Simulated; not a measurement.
# HgH, a composed functional: a self-consistent calculation at fixed positions

Program: an electronic-structure code (development build), plane waves with its own PAW datasets. The cell is a known structure type with other elements put in, at an estimated volume. It was generated, and needn't be a real material.

## Input

Lengths are in Å, energies in eV and positions fractional. Keys for the starting density, mixing and convergence are left out.

```yaml
crystal:
  lattice:
    - [0.0, 2.650496, 2.650496]
    - [2.650496, 0.0, 2.650496]
    - [2.650496, 2.650496, 0.0]
  atoms:
    - { symbol: Hg, position: [0.0, 0.0, 0.0] }
    - { symbol: H, position: [0.5, 0.5, 0.5] }
kpoints:
  mp_grid: { grid: [6, 6, 6], shift: [0.0, 0.0, 0.0] }
magnetization:
  spin_polarized: false
scf:
  occupations: { method: gaussian, width: 0.067 }
  lower_state_search: "off"
hamiltonian:
  pseudopotentials: { kind: paw }
  xc: { exchange: r2scan, correlation: pbe }
basis:
  ecutwfc: 500
```

## Result

- Free energy: -13840.2600 eV per cell, -6920.1300 eV per atom (its zero depends on the PAW datasets)
- Energy extrapolated to zero smearing: -13840.2593 eV per cell
- Valence electrons: 21
- k-points at the start of the run: 16
- Spin: not polarised

Electrons near each atom are the smooth valence density's integral over a sphere (radii in Å: Hg 1.40, H 0.66). The spheres may overlap, only waves up to 11 Å⁻¹ are summed, and the values aren't ionic charges.

| Atom | Electrons |
|---|---|
| Hg 1 | 18.40 |
| H 2 | 0.48 |

Long-wave Fourier components of the smooth valence density, as its integral over the cell times exp(-iG·r), in electrons:

| h k l | d, Å | Re | Im |
|---|---|---|---|
| 0 0 1 | 3.061 | 12.1 | 0.00 |
| 0 1 0 | 3.061 | 12.1 | 0.00 |
| 1 0 0 | 3.061 | 12.1 | 0.00 |
| 1 1 1 | 3.061 | 12.1 | 0.00 |
| 0 1 1 | 2.651 | 11.8 | 0.00 |
| 1 0 1 | 2.651 | 11.8 | 0.00 |
| 1 1 0 | 2.651 | 11.8 | 0.00 |
| 0 1 -1 | 1.874 | 7.34 | 0.00 |
| 1 0 -1 | 1.874 | 7.34 | 0.00 |
| 1 1 2 | 1.874 | 7.34 | 0.00 |
| 1 2 1 | 1.874 | 7.34 | 0.00 |
| 1 -1 0 | 1.874 | 7.34 | 0.00 |
| 2 1 1 | 1.874 | 7.34 | 0.00 |
| 0 1 2 | 1.598 | 4.88 | 0.00 |

This state isn't known to be the ground state.
